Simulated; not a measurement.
# TbB2Si2, r2SCAN: a self-consistent calculation at fixed positions

Program: an electronic-structure code (development build), plane waves with its own PAW datasets. The cell is a known structure type with other elements put in, at an estimated volume. It was generated, and needn't be a real material.

## Input

Lengths are in Å, energies in eV and positions fractional. Keys for the starting density, mixing and convergence are left out.

```yaml
crystal:
  lattice:
    - [0.0, 3.811278, 0.0]
    - [3.811278, 0.0, 0.0]
    - [1.905639, 1.905639, -4.601115]
  atoms:
    - { symbol: Tb, position: [0.0, 0.0, 0.0] }
    - { symbol: B, position: [0.75, 0.25, 0.5] }
    - { symbol: B, position: [0.25, 0.75, 0.5] }
    - { symbol: Si, position: [0.372, 0.372, 0.256] }
    - { symbol: Si, position: [0.628, 0.628, 0.744] }
kpoints:
  mp_grid: { grid: [5, 5, 4], shift: [0.0, 0.0, 0.5] }
magnetization:
  spin_polarized: false
scf:
  occupations: { method: gaussian, width: 0.0932 }
hamiltonian:
  pseudopotentials: { kind: paw }
  xc: r2scan
basis:
  ecutwfc: 500
```

## Result

- Free energy: -11541.6211 eV per cell, -2308.3242 eV per atom (its zero depends on the PAW datasets)
- Energy extrapolated to zero smearing: -11541.6089 eV per cell
- Valence electrons: 33
- k-points at the start of the run: 50 (the crystal's symmetry wasn't imposed)
- Spin: not polarised

Electrons near each atom are the smooth valence density's integral over a sphere (radii in Å: Tb 1.40, B 1.15, Si 1.40). The spheres may overlap, only waves up to 11 Å⁻¹ are summed, and the values aren't ionic charges.

| Atom | Electrons |
|---|---|
| Tb 1 | 16.99 |
| B 2 | 2.72 |
| B 3 | 2.72 |
| Si 4 | 3.80 |
| Si 5 | 3.80 |

Long-wave Fourier components of the smooth valence density, as its integral over the cell times exp(-iG·r), in electrons:

| h k l | d, Å | Re | Im |
|---|---|---|---|
| 0 0 1 | 4.601 | 10.5 | 0.00 |
| 0 1 0 | 3.521 | 10.8 | 0.00 |
| 0 1 1 | 3.521 | 10.8 | 0.00 |
| 1 0 0 | 3.521 | 10.8 | 0.00 |
| 1 0 1 | 3.521 | 10.8 | 0.00 |
| 1 1 1 | 2.695 | 9.75 | 0.00 |
| 1 -1 0 | 2.695 | 9.76 | 0.00 |
| 0 1 2 | 2.390 | 10.1 | 0.00 |
| 0 1 -1 | 2.390 | 10.1 | 0.00 |
| 1 0 2 | 2.390 | 10.1 | 0.00 |
| 1 0 -1 | 2.390 | 10.1 | 0.00 |
| 1 1 0 | 2.325 | 10.8 | 0.00 |
| 1 1 2 | 2.325 | 10.8 | 0.00 |
| 1 -1 1 | 2.325 | 10.8 | 0.00 |

This state isn't known to be the ground state.
